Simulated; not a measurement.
# Hg4Pr2, PBE +U: a self-consistent calculation at fixed positions

Program: an electronic-structure code (development build), plane waves with its own PAW datasets. The cell is a known structure type with other elements put in, at an estimated volume. It was generated, and needn't be a real material.

## Input

Lengths are in Å, energies in eV and positions fractional. Keys for the starting density, mixing and convergence are left out.

```yaml
crystal:
  lattice:
    - [4.93770094, 0.0, 0.0]
    - [-2.46885097, 4.27617868, 0.0]
    - [0.0, 0.0, 7.26717996]
  atoms:
    - { symbol: Hg, position: [0.3333, 0.6667, 0.225] }
    - { symbol: Hg, position: [0.3333, 0.6667, 0.725] }
    - { symbol: Hg, position: [0.6667, 0.3333, 0.275] }
    - { symbol: Hg, position: [0.6667, 0.3333, 0.775] }
    - { symbol: Pr, position: [0.0, 0.0, 0.0] }
    - { symbol: Pr, position: [0.0, 0.0, 0.5] }
kpoints:
  mp_grid: { grid: [4, 4, 3], shift: [0.0, 0.0, 0.0] }
magnetization:
  spin_polarized: true
scf:
  occupations: { method: gaussian, width: 0.1916 }
hamiltonian:
  pseudopotentials: { kind: paw }
  xc: pbe
  hubbard:
    projectors: all-electron-ortho-atomic
    sites: [{ species: Pr, l: f, u_eff: 6.9 }]
basis:
  ecutwfc: 420
```

## Result

- Free energy: -69124.1066 eV per cell, -11520.6844 eV per atom (its zero depends on the PAW datasets)
- Energy extrapolated to zero smearing: -69124.0727 eV per cell
- Valence electrons: 106
- k-points at the start of the run: 17
- Spin: collinear
- Total spin moment of the cell: about 4.7 μB

Electrons near each atom are the smooth valence density's integral over a sphere (radii in Å: Hg 1.40, Pr 1.40). The spheres may overlap, only waves up to 11 Å⁻¹ are summed, and the values aren't ionic charges. The spin moments are the program's own, from other spheres that don't overlap.

| Atom | Electrons | Spin moment, μB |
|---|---|---|
| Hg 1 | 18.67 | 0.00 |
| Hg 2 | 18.67 | 0.00 |
| Hg 3 | 18.67 | 0.00 |
| Hg 4 | 18.67 | 0.00 |
| Pr 5 | 10.33 | 2.15 |
| Pr 6 | 10.33 | 2.15 |

Long-wave Fourier components of the smooth valence density, as its integral over the cell times exp(-iG·r), in electrons:

| h k l | d, Å | Re | Im |
|---|---|---|---|
| 0 1 0 | 4.276 | -15.0 | 0.00 |
| 1 0 0 | 4.276 | -15.0 | 0.00 |
| 1 -1 0 | 4.276 | -15.0 | 0.00 |
| 0 0 2 | 3.634 | -40.7 | 0.00 |
| 0 1 2 | 2.769 | 44.3 | 0.00 |
| 0 1 -2 | 2.769 | 19.3 | 0.00 |
| 1 0 2 | 2.769 | 19.3 | 0.00 |
| 1 0 -2 | 2.769 | 44.3 | 0.00 |
| 1 -1 2 | 2.769 | 44.3 | 0.00 |
| 1 -1 -2 | 2.769 | 19.4 | 0.00 |
| 1 1 0 | 2.469 | 49.1 | 0.00 |
| 2 -1 0 | 2.469 | 49.1 | 0.00 |
| 1 -2 0 | 2.469 | 49.1 | 0.00 |
| 0 2 0 | 2.138 | -11.2 | 0.00 |

This state isn't known to be the ground state. An open f shell has many self-consistent states, and a run often ends in a higher one.
